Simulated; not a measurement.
# SnRbI3, a composed functional: a self-consistent calculation at fixed positions

Program: an electronic-structure code (development build), plane waves with its own PAW datasets. The cell is a known structure type with other elements put in, at an estimated volume. It was generated, and needn't be a real material.

## Input

Lengths are in Å, energies in eV and positions fractional. Keys for the starting density, mixing and convergence are left out.

```yaml
crystal:
  lattice:
    - [6.125208, 0.0, 0.0]
    - [0.0, 6.125208, 0.0]
    - [0.0, 0.0, 6.125208]
  atoms:
    - { symbol: Sn, position: [0.0, 0.0, 0.0] }
    - { symbol: Rb, position: [0.5, 0.5, 0.5] }
    - { symbol: I, position: [0.5, 0.0, 0.0] }
    - { symbol: I, position: [0.0, 0.5, 0.0] }
    - { symbol: I, position: [0.0, 0.0, 0.5] }
kpoints:
  mp_grid: { grid: [3, 3, 3], shift: [0.5, 0.5, 0.5] }
magnetization:
  spin_polarized: false
scf:
  occupations: { method: fermi_dirac }
  lower_state_search: "off"
hamiltonian:
  pseudopotentials: { kind: paw }
  xc: { exchange: { b88: 0.27, rpbe: 0.73 }, correlation: lyp }
basis:
  ecutwfc: 420
```

## Result

- Free energy: -31875.8944 eV per cell, -6375.1789 eV per atom (its zero depends on the PAW datasets)
- Energy extrapolated to zero smearing: -31875.8873 eV per cell
- Valence electrons: 74
- k-points at the start of the run: 4
- Spin: not polarised

Electrons near each atom are the smooth valence density's integral over a sphere (radii in Å: Sn 1.40, Rb 1.40, I 1.40). The spheres may overlap, only waves up to 11 Å⁻¹ are summed, and the values aren't ionic charges.

| Atom | Electrons |
|---|---|
| Sn 1 | 12.06 |
| Rb 2 | 7.41 |
| I 3 | 15.15 |
| I 4 | 15.15 |
| I 5 | 15.15 |

Long-wave Fourier components of the smooth valence density, as the integral over the cell of the density times exp(-iG·r), in electrons:

| h k l | d, Å | Re | Im |
|---|---|---|---|
| 0 0 1 | 6.125 | 19.6 | 0.00 |
| 0 1 0 | 6.125 | 19.6 | 0.00 |
| 1 0 0 | 6.125 | 19.6 | 0.00 |
| 0 1 1 | 4.331 | 3.07 | 0.00 |
| 0 1 -1 | 4.331 | 3.07 | 0.00 |
| 1 0 1 | 4.331 | 3.07 | 0.00 |
| 1 0 -1 | 4.331 | 3.07 | 0.00 |
| 1 1 0 | 4.331 | 3.07 | 0.00 |
| 1 -1 0 | 4.331 | 3.07 | 0.00 |
| 1 1 1 | 3.536 | -30.4 | 0.00 |
| 1 1 -1 | 3.536 | -30.4 | 0.00 |
| 1 -1 1 | 3.536 | -30.4 | 0.00 |
| 1 -1 -1 | 3.536 | -30.4 | 0.00 |
| 0 0 2 | 3.063 | 43.5 | 0.00 |

This state isn't known to be the ground state.
